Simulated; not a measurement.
# Ge6Mn6Sc, PBE: a self-consistent calculation at fixed positions

Program: an electronic-structure code (development build), plane waves with its own PAW datasets. The cell is strained, with displaced atoms. It was generated, and needn't be a real material.

## Input

Lengths are in Å, energies in eV and positions fractional. Keys for the starting density, mixing and convergence are left out.

```yaml
crystal:
  lattice:
    - [5.276143, -0.033257, 0.029554]
    - [-2.666873, 4.389832, 0.040064]
    - [0.046246, 0.099092, 8.237233]
  atoms:
    - { symbol: Ge, position: [0.012316, 0.984821, 0.176654] }
    - { symbol: Ge, position: [0.945319, 0.957519, 0.852788] }
    - { symbol: Mn, position: [0.549075, 0.992294, 0.260919] }
    - { symbol: Mn, position: [0.485663, 0.472642, 0.26432] }
    - { symbol: Mn, position: [0.997372, 0.494794, 0.275493] }
    - { symbol: Mn, position: [0.018072, 0.501787, 0.739925] }
    - { symbol: Mn, position: [0.45341, 0.444875, 0.721468] }
    - { symbol: Mn, position: [0.494811, 0.018391, 0.75648] }
    - { symbol: Sc, position: [0.952396, 0.964415, 0.498364] }
    - { symbol: Ge, position: [0.281432, 0.65023, 0.010231] }
    - { symbol: Ge, position: [0.68996, 0.303182, 0.022844] }
    - { symbol: Ge, position: [0.393258, 0.696181, 0.498575] }
    - { symbol: Ge, position: [0.643747, 0.340638, 0.496467] }
kpoints:
  mp_grid: { grid: [4, 4, 3], shift: [0.5, 0.5, 0.5] }
magnetization:
  spin_polarized: false
scf:
  occupations: { method: fermi_dirac }
  lower_state_search: "off"
hamiltonian:
  pseudopotentials: { kind: paw }
  xc: pbe
basis:
  ecutwfc: 420
```

## Result

- Free energy: -51298.8993 eV per cell, -3946.0692 eV per atom (its zero depends on the PAW datasets)
- Energy extrapolated to zero smearing: -51298.5688 eV per cell
- Valence electrons: 185
- k-points at the start of the run: 24
- Spin: not polarised

Electrons near each atom are the smooth valence density's integral over a sphere (radii in Å: Ge 1.40, Mn 1.40, Sc 1.40). The spheres may overlap, only waves up to 11 Å⁻¹ are summed, and the values aren't ionic charges.

| Atom | Electrons |
|---|---|
| Ge 1 | 13.08 |
| Ge 2 | 12.91 |
| Mn 3 | 15.00 |
| Mn 4 | 14.91 |
| Mn 5 | 14.91 |
| Mn 6 | 14.70 |
| Mn 7 | 14.84 |
| Mn 8 | 14.82 |
| Sc 9 | 9.69 |
| Ge 10 | 13.01 |
| Ge 11 | 13.09 |
| Ge 12 | 13.48 |
| Ge 13 | 13.49 |

Long-wave Fourier components of the smooth valence density, as its integral over the cell times exp(-iG·r), in electrons:

| h k l | d, Å | Re | Im |
|---|---|---|---|
| 0 0 1 | 8.235 | -3.82 | -4.54 |
| 1 -1 0 | 4.543 | -17.2 | 2.81 |
| 1 0 0 | 4.491 | -16.5 | 4.22 |
| 0 1 0 | 4.372 | -14.1 | -1.93 |
| 0 0 2 | 4.117 | -29.1 | 0.95 |
| 1 -1 -1 | 3.983 | -6.64 | -0.19 |
| 1 0 1 | 3.981 | 19.1 | -3.01 |
| 1 -1 1 | 3.973 | -3.46 | -0.33 |
| 1 0 -1 | 3.906 | 8.71 | -1.77 |
| 0 1 1 | 3.902 | 9.81 | -1.00 |
| 0 1 -1 | 3.823 | 7.76 | -1.30 |
| 1 0 2 | 3.070 | -5.72 | 7.80 |
| 1 -1 -2 | 3.055 | 1.37 | 1.86 |
| 1 -1 2 | 3.046 | -4.73 | -1.14 |

This state isn't known to be the ground state.
